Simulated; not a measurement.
# La6As6, a composed functional: a self-consistent calculation at fixed positions

Program: an electronic-structure code (development build), plane waves with its own PAW datasets. The cell is a slab in vacuum. It was generated, and needn't be a real material.

## Input

Lengths are in Å, energies in eV and positions fractional. Keys for the starting density, mixing and convergence are left out.

```yaml
crystal:
  lattice:
    - [4.279175, 0.0, 0.0]
    - [2.136847, -3.71416, 0.0]
    - [0.0, 0.0, 31.571512]
  atoms:
    - { symbol: La, position: [0.230776, 0.252886, 0.081862] }
    - { symbol: La, position: [0.576515, 0.592011, 0.196981] }
    - { symbol: La, position: [0.923435, 0.910805, 0.306271] }
    - { symbol: La, position: [0.192351, 0.257379, 0.411494] }
    - { symbol: La, position: [0.542805, 0.641146, 0.525525] }
    - { symbol: La, position: [0.883743, 0.927538, 0.644596] }
    - { symbol: As, position: [0.571432, 0.572812, 0.024237] }
    - { symbol: As, position: [0.911844, 0.91602, 0.137071] }
    - { symbol: As, position: [0.266758, 0.207252, 0.252996] }
    - { symbol: As, position: [0.557197, 0.622626, 0.354221] }
    - { symbol: As, position: [0.916748, 0.917109, 0.470532] }
    - { symbol: As, position: [0.242663, 0.267848, 0.574796] }
kpoints:
  mp_grid: { grid: [5, 5, 1], shift: [0.5, 0.0, 0.0] }
magnetization:
  spin_polarized: false
scf:
  occupations: { method: fermi_dirac }
hamiltonian:
  pseudopotentials: { kind: paw }
  xc:
    exchange: { pbe: { weight: 1.0, kappa: 1.102, mu: 0.1236 } }
    correlation: { pbe: 1.0 }
basis:
  ecutwfc: 420
```

## Result

- Free energy: -65774.8047 eV per cell, -5481.2337 eV per atom (its zero depends on the PAW datasets)
- Energy extrapolated to zero smearing: -65774.6687 eV per cell
- Valence electrons: 156
- k-points at the start of the run: 13
- Spin: not polarised

Electrons near each atom are the smooth valence density's integral over a sphere (radii in Å: La 1.40, As 1.40). The spheres may overlap, only waves up to 11 Å⁻¹ are summed, and the values aren't ionic charges.

| Atom | Electrons |
|---|---|
| La 1 | 8.20 |
| La 2 | 8.19 |
| La 3 | 8.30 |
| La 4 | 8.20 |
| La 5 | 8.26 |
| La 6 | 8.08 |
| As 7 | 13.76 |
| As 8 | 14.12 |
| As 9 | 14.20 |
| As 10 | 14.27 |
| As 11 | 14.16 |
| As 12 | 14.10 |

Long-wave Fourier components of the smooth valence density, as its integral over the cell times exp(-iG·r), in electrons:

| h k l | d, Å | Re | Im |
|---|---|---|---|
| 0 0 1 | 31.572 | -30.3 | -57.7 |
| 0 0 2 | 15.786 | 17.1 | -23.5 |
| 0 0 3 | 10.524 | 2.04 | 0.68 |
| 0 0 4 | 7.893 | -1.02 | -18.1 |
| 0 0 5 | 6.314 | 2.88 | -5.33 |
| 0 0 6 | 5.262 | 4.75 | -1.49 |
| 0 0 7 | 4.510 | 4.79 | -6.66 |
| 0 0 8 | 3.946 | 12.1 | -1.01 |
| 0 1 0 | 3.714 | 4.24 | 3.65 |
| 1 0 0 | 3.709 | -0.68 | -2.61 |
| 1 1 0 | 3.707 | -0.66 | -2.79 |
| 0 1 1 | 3.689 | -5.60 | 1.22 |
| 0 1 -1 | 3.689 | -13.9 | 4.43 |
| 1 0 1 | 3.684 | -9.15 | 10.3 |

This state isn't known to be the ground state.
